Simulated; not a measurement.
# TbSi2Rh2, r2SCAN +U: a self-consistent calculation at fixed positions

Program: an electronic-structure code (development build), plane waves with its own PAW datasets. The cell is a known structure type with other elements put in, at an estimated volume. It was generated, and needn't be a real material.

## Input

Lengths are in Å, energies in eV and positions fractional. Keys for the starting density, mixing and convergence are left out.

```yaml
crystal:
  lattice:
    - [0.0, 3.99425581, 0.0]
    - [3.99425581, 0.0, 0.0]
    - [1.99712741, 1.99712741, -4.9621429]
  atoms:
    - { symbol: Tb, position: [0.0, 0.0, 0.0], spin: 6.0 }
    - { symbol: Si, position: [0.373, 0.373, 0.254], spin: 0.0 }
    - { symbol: Si, position: [0.627, 0.627, 0.746], spin: 0.0 }
    - { symbol: Rh, position: [0.75, 0.25, 0.5], spin: 1.0 }
    - { symbol: Rh, position: [0.25, 0.75, 0.5], spin: 1.0 }
kpoints:
  mp_grid: { grid: [5, 5, 4], shift: [0.0, 0.0, 0.5] }
magnetization:
  spin_polarized: true
scf:
  occupations: { method: methfessel_paxton, width: 0.0247 }
hamiltonian:
  pseudopotentials: { kind: paw }
  xc: r2scan
  hubbard:
    projectors: all-electron-ortho-atomic
    sites:
      - { species: Rh, l: d, u_eff: 3.25 }
      - { species: Tb, l: f, u_eff: 2.48 }
basis:
  ecutwfc: 500
```

## Result

- Free energy: -24067.0753 eV per cell, -4813.4151 eV per atom (its zero depends on the PAW datasets)
- Energy extrapolated to zero smearing: -24067.0753 eV per cell
- Valence electrons: 61
- k-points at the start of the run: 50 (the crystal's symmetry wasn't imposed)
- Spin: collinear
- Total spin moment of the cell: about 6.3 μB

Electrons near each atom are the smooth valence density's integral over a sphere (radii in Å: Tb 1.40, Si 1.40, Rh 1.40). The spheres may overlap, only waves up to 11 Å⁻¹ are summed, and the values aren't ionic charges. The spin moments are the program's own, from other spheres that don't overlap.

| Atom | Electrons | Spin moment, μB |
|---|---|---|
| Tb 1 | 16.69 | 6.11 |
| Si 2 | 4.02 | -0.01 |
| Si 3 | 4.02 | -0.01 |
| Rh 4 | 16.83 | 0.05 |
| Rh 5 | 16.83 | 0.05 |

Long-wave Fourier components of the smooth valence density, as its integral over the cell times exp(-iG·r), in electrons:

| h k l | d, Å | Re | Im |
|---|---|---|---|
| 0 0 1 | 4.962 | -13.4 | 0.00 |
| 0 1 0 | 3.705 | 10.8 | 0.00 |
| 1 0 0 | 3.705 | 10.8 | 0.00 |
| 0 1 1 | 3.705 | 10.8 | 0.00 |
| 1 0 1 | 3.705 | 10.8 | 0.00 |
| 1 -1 0 | 2.824 | -7.84 | 0.00 |
| 1 1 1 | 2.824 | -7.84 | 0.00 |
| 0 1 -1 | 2.548 | 10.8 | 0.00 |
| 1 0 -1 | 2.548 | 10.8 | 0.00 |
| 0 1 2 | 2.548 | 10.8 | 0.00 |
| 1 0 2 | 2.548 | 10.8 | 0.00 |
| 0 0 2 | 2.481 | 26.4 | 0.00 |
| 1 1 0 | 2.455 | 27.2 | 0.00 |
| 1 -1 1 | 2.455 | 27.2 | 0.00 |

This state isn't known to be the ground state. An open f shell has many self-consistent states, and a run often ends in a higher one.
